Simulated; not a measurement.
# EuPd, PBE: a self-consistent calculation at fixed positions

Program: an electronic-structure code (development build), plane waves with its own PAW datasets. The cell is a known structure type with other elements put in, then strained and with its atoms displaced. It was generated, and needn't be a real material.

## Input

Lengths are in Å, energies in eV and positions fractional. Keys for the starting density, mixing and convergence are left out.

```yaml
crystal:
  lattice:
    - [3.699818, -0.004881, 0.002326]
    - [-0.004881, 3.70546, -0.013665]
    - [0.002326, -0.013665, 3.677797]
  atoms:
    - { symbol: Eu, position: [0.976061, 0.022581, 0.969825] }
    - { symbol: Pd, position: [0.487816, 0.529875, 0.39245] }
kpoints:
  mp_grid: { grid: [5, 5, 5], shift: [0.0, 0.0, 0.0] }
magnetization:
  spin_polarized: false
scf:
  occupations: { method: fermi_dirac }
  lower_state_search: "off"
hamiltonian:
  pseudopotentials: { kind: paw }
  xc: pbe
basis:
  ecutwfc: 420
```

## Result

- Free energy: -15734.0116 eV per cell, -7867.0058 eV per atom (its zero depends on the PAW datasets)
- Energy extrapolated to zero smearing: -15733.5670 eV per cell
- Valence electrons: 35
- k-points at the start of the run: 63
- Spin: not polarised

Electrons near each atom are the smooth valence density's integral over a sphere (radii in Å: Eu 1.40, Pd 1.40). The spheres may overlap, only waves up to 11 Å⁻¹ are summed, and the values aren't ionic charges.

| Atom | Electrons |
|---|---|
| Eu 1 | 14.73 |
| Pd 2 | 17.18 |

Long-wave Fourier components of the smooth valence density, as its integral over the cell times exp(-iG·r), in electrons:

| h k l | d, Å | Re | Im |
|---|---|---|---|
| 0 1 0 | 3.705 | -2.04 | 0.92 |
| 1 0 0 | 3.700 | -2.25 | 0.67 |
| 0 0 1 | 3.678 | 0.62 | -6.30 |
| 1 -1 0 | 2.622 | 18.0 | 5.12 |
| 0 1 -1 | 2.620 | 14.7 | -10.6 |
| 1 1 0 | 2.615 | 18.6 | -1.07 |
| 1 0 1 | 2.610 | 15.4 | 9.82 |
| 1 0 -1 | 2.607 | 16.8 | -6.13 |
| 0 1 1 | 2.601 | 17.4 | 5.21 |
| 1 -1 1 | 2.141 | 1.10 | -3.46 |
| 1 1 -1 | 2.135 | 0.81 | 4.52 |
| 1 -1 -1 | 2.129 | -0.82 | 3.89 |
| 1 1 1 | 2.127 | -0.34 | -3.00 |
| 0 2 0 | 1.853 | 11.0 | -3.84 |

This state isn't known to be the ground state.
